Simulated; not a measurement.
# Se4I4As4, r2SCAN: a self-consistent calculation at fixed positions

Program: an electronic-structure code (development build), plane waves with its own PAW datasets. The cell matches entry 1530126 of the Crystallography Open Database, at 1.011 times its volume per atom.

## Input

Lengths are in Å, energies in eV and positions fractional. Keys for the starting density, mixing and convergence are left out.

```yaml
crystal:
  lattice:
    - [8.870998, 0.0, 0.0]
    - [0.0, 4.204164, 0.0]
    - [-0.662128, 0.0, 9.788015]
  atoms:
    - { symbol: Se, position: [0.097, 0.0389, 0.1814] }
    - { symbol: Se, position: [0.403, 0.5389, 0.3186] }
    - { symbol: Se, position: [0.903, 0.9611, 0.8186] }
    - { symbol: Se, position: [0.597, 0.4611, 0.6814] }
    - { symbol: I, position: [0.2758, 0.4894, 0.9181] }
    - { symbol: I, position: [0.2242, 0.9894, 0.5819] }
    - { symbol: I, position: [0.7242, 0.5106, 0.0819] }
    - { symbol: I, position: [0.7758, 0.0106, 0.4181] }
    - { symbol: As, position: [0.3579, 0.1378, 0.1392] }
    - { symbol: As, position: [0.1421, 0.6378, 0.3608] }
    - { symbol: As, position: [0.6421, 0.8622, 0.8608] }
    - { symbol: As, position: [0.8579, 0.3622, 0.6392] }
kpoints:
  mp_grid: { grid: [2, 4, 2], shift: [0.5, 0.0, 0.0] }
magnetization:
  spin_polarized: false
scf:
  occupations: { method: fermi_dirac }
  lower_state_search: "off"
hamiltonian:
  pseudopotentials: { kind: paw }
  xc: r2scan
basis:
  ecutwfc: 500
```

## Result

- Free energy: -71485.0436 eV per cell, -5957.0870 eV per atom (its zero depends on the PAW datasets)
- Energy extrapolated to zero smearing: -71485.0435 eV per cell
- Valence electrons: 192
- k-points at the start of the run: 6
- Spin: not polarised

Electrons near each atom are the smooth valence density's integral over a sphere (radii in Å: Se 1.40, I 1.40, As 1.40). The spheres may overlap, only waves up to 11 Å⁻¹ are summed, and the values aren't ionic charges.

| Atom | Electrons |
|---|---|
| Se 1 | 15.01 |
| Se 2 | 15.01 |
| Se 3 | 15.01 |
| Se 4 | 15.01 |
| I 5 | 15.06 |
| I 6 | 15.06 |
| I 7 | 15.06 |
| I 8 | 15.06 |
| As 9 | 13.87 |
| As 10 | 13.87 |
| As 11 | 13.87 |
| As 12 | 13.87 |

Long-wave Fourier components of the smooth valence density, as the integral over the cell of the density times exp(-iG·r), in electrons:

| h k l | d, Å | Re | Im |
|---|---|---|---|
| 1 0 -1 | 6.797 | 23.3 | 0.00 |
| 1 0 1 | 6.355 | -43.2 | 0.00 |
| 0 0 2 | 4.894 | -15.9 | 0.00 |
| 2 0 0 | 4.425 | -41.5 | 0.00 |
| 0 1 1 | 3.863 | -3.01 | 0.00 |
| 0 1 -1 | 3.863 | -3.01 | 0.00 |
| 1 1 0 | 3.797 | 28.5 | 0.00 |
| 1 -1 0 | 3.797 | 28.5 | 0.00 |
| 1 1 -1 | 3.575 | -29.1 | 0.00 |
| 1 -1 -1 | 3.575 | 29.1 | 0.00 |
| 1 1 1 | 3.506 | -14.7 | 0.00 |
| 1 -1 1 | 3.506 | 14.7 | 0.00 |
| 2 0 -2 | 3.398 | -26.3 | 0.00 |
| 0 1 2 | 3.189 | -36.3 | 0.00 |

This state isn't known to be the ground state.
